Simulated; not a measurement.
# CsNbF6, PBE: a self-consistent calculation at fixed positions

Program: an electronic-structure code (development build), plane waves with its own PAW datasets. The cell is a known structure type with other elements put in, at an estimated volume. It was generated, and needn't be a real material.

## Input

Lengths are in Å, energies in eV and positions fractional. Keys for the starting density, mixing and convergence are left out.

```yaml
crystal:
  lattice:
    - [3.881834, 2.24118, 2.70478]
    - [-3.881834, 2.24118, 2.70478]
    - [0.0, -4.482359, 2.70478]
  atoms:
    - { symbol: Cs, position: [0.5, 0.5, 0.5] }
    - { symbol: Nb, position: [0.0, 0.0, 0.0] }
    - { symbol: F, position: [0.1993, 0.2839, 0.9179] }
    - { symbol: F, position: [0.9179, 0.1993, 0.2839] }
    - { symbol: F, position: [0.2839, 0.9179, 0.1993] }
    - { symbol: F, position: [0.8007, 0.7161, 0.0821] }
    - { symbol: F, position: [0.0821, 0.8007, 0.7161] }
    - { symbol: F, position: [0.7161, 0.0821, 0.8007] }
kpoints:
  mp_grid: { grid: [4, 4, 4], shift: [0.5, 0.5, 0.5] }
magnetization:
  spin_polarized: false
scf:
  occupations: { method: fermi_dirac }
  lower_state_search: "off"
hamiltonian:
  pseudopotentials: { kind: paw }
  xc: pbe
basis:
  ecutwfc: 420
```

## Result

- Free energy: -15081.5348 eV per cell, -1885.1918 eV per atom (its zero depends on the PAW datasets)
- Energy extrapolated to zero smearing: -15081.5348 eV per cell
- Valence electrons: 64
- k-points at the start of the run: 12
- Spin: not polarised

Electrons near each atom are the smooth valence density's integral over a sphere (radii in Å: Cs 1.40, Nb 1.40, F 0.96). The spheres may overlap, only waves up to 11 Å⁻¹ are summed, and the values aren't ionic charges.

| Atom | Electrons |
|---|---|
| Cs 1 | 6.70 |
| Nb 2 | 13.18 |
| F 3 | 6.78 |
| F 4 | 6.78 |
| F 5 | 6.78 |
| F 6 | 6.78 |
| F 7 | 6.78 |
| F 8 | 6.78 |

Long-wave Fourier components of the smooth valence density, as its integral over the cell times exp(-iG·r), in electrons:

| h k l | d, Å | Re | Im |
|---|---|---|---|
| 0 1 0 | 5.177 | 16.4 | 0.00 |
| 1 0 0 | 5.177 | 16.4 | 0.00 |
| 0 0 1 | 5.177 | 16.4 | 0.00 |
| 0 1 -1 | 3.882 | 12.7 | 0.00 |
| 1 0 -1 | 3.882 | 12.7 | 0.00 |
| 1 -1 0 | 3.882 | 12.7 | 0.00 |
| 1 1 0 | 3.474 | 11.9 | 0.00 |
| 0 1 1 | 3.474 | 11.9 | 0.00 |
| 1 0 1 | 3.474 | 11.9 | 0.00 |
| 1 1 -1 | 3.106 | 10.1 | 0.00 |
| 1 -1 1 | 3.106 | 10.1 | 0.00 |
| 1 -1 -1 | 3.106 | 10.1 | 0.00 |
| 1 1 1 | 2.705 | -21.7 | 0.00 |
| 0 2 0 | 2.589 | -4.35 | 0.00 |

This state isn't known to be the ground state.
